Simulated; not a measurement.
# SmNi2Sn2, PBE +U: a self-consistent calculation at fixed positions

Program: an electronic-structure code (development build), plane waves with its own PAW datasets. The cell is strained, with displaced atoms. It was generated, and needn't be a real material.

## Input

Lengths are in Å, energies in eV and positions fractional. Keys for the starting density, mixing and convergence are left out.

```yaml
crystal:
  lattice:
    - [0.037052, 4.28545, -0.007339]
    - [4.57542, 0.037052, 0.000191]
    - [2.306016, 2.169683, -5.254415]
  atoms:
    - { symbol: Sm, position: [0.979433, 0.992071, 0.024081] }
    - { symbol: Ni, position: [0.751986, 0.264589, 0.500565] }
    - { symbol: Ni, position: [0.232412, 0.78031, 0.483136] }
    - { symbol: Sn, position: [0.384284, 0.376826, 0.241128] }
    - { symbol: Sn, position: [0.604743, 0.621459, 0.770415] }
kpoints:
  mp_grid: { grid: [5, 4, 4], shift: [0.5, 0.0, 0.5] }
magnetization:
  spin_polarized: true
scf:
  occupations: { method: fermi_dirac }
hamiltonian:
  pseudopotentials: { kind: paw }
  xc: pbe
  hubbard:
    projectors: all-electron-ortho-atomic
    sites: [{ species: Sm, l: f, u: 7.3, j: 0.7 }]
basis:
  ecutwfc: 420
```

## Result

- Free energy: -31972.8459 eV per cell, -6394.5692 eV per atom (its zero depends on the PAW datasets)
- Energy extrapolated to zero smearing: -31972.7785 eV per cell
- Valence electrons: 80
- k-points at the start of the run: 40
- Spin: collinear
- Total spin moment of the cell: about 6.1 μB

Electrons near each atom are the smooth valence density's integral over a sphere (radii in Å: Sm 1.40, Ni 1.38, Sn 1.40). The spheres may overlap, only waves up to 11 Å⁻¹ are summed, and the values aren't ionic charges. The spin moments are the program's own, from other spheres that don't overlap.

| Atom | Electrons | Spin moment, μB |
|---|---|---|
| Sm 1 | 13.83 | 5.87 |
| Ni 2 | 17.53 | 0.04 |
| Ni 3 | 17.54 | 0.04 |
| Sn 4 | 12.62 | 0.00 |
| Sn 5 | 12.54 | 0.00 |

Eigenvalues of the Hubbard occupation matrices (spin up; spin down):

- Sm 1 4f: 0.00 0.97 0.97 0.98 0.99 0.99 0.99; 0.00 0.00 0.00 0.00 0.00 0.00 0.00

Long-wave Fourier components of the smooth valence density, as its integral over the cell times exp(-iG·r), in electrons:

| h k l | d, Å | Re | Im |
|---|---|---|---|
| 0 0 1 | 5.251 | -17.9 | -3.68 |
| 0 1 0 | 4.194 | -1.97 | 0.27 |
| 0 1 1 | 4.194 | -4.17 | -0.68 |
| 1 0 1 | 3.972 | -6.66 | -0.57 |
| 1 0 0 | 3.963 | -2.60 | 0.98 |
| 1 1 1 | 3.154 | -1.59 | 1.46 |
| 1 -1 0 | 3.102 | -1.24 | -4.01 |
| 0 1 -1 | 2.780 | 14.9 | 2.56 |
| 0 1 2 | 2.780 | 15.2 | -2.57 |
| 1 0 2 | 2.715 | 21.7 | -1.07 |
| 1 0 -1 | 2.707 | 15.8 | 2.79 |
| 1 1 2 | 2.707 | 34.6 | -0.75 |
| 1 1 0 | 2.701 | 35.1 | -0.90 |
| 1 -1 1 | 2.673 | 32.6 | 5.50 |

This state isn't known to be the ground state. An open f shell has many self-consistent states, and a run often ends in a higher one.
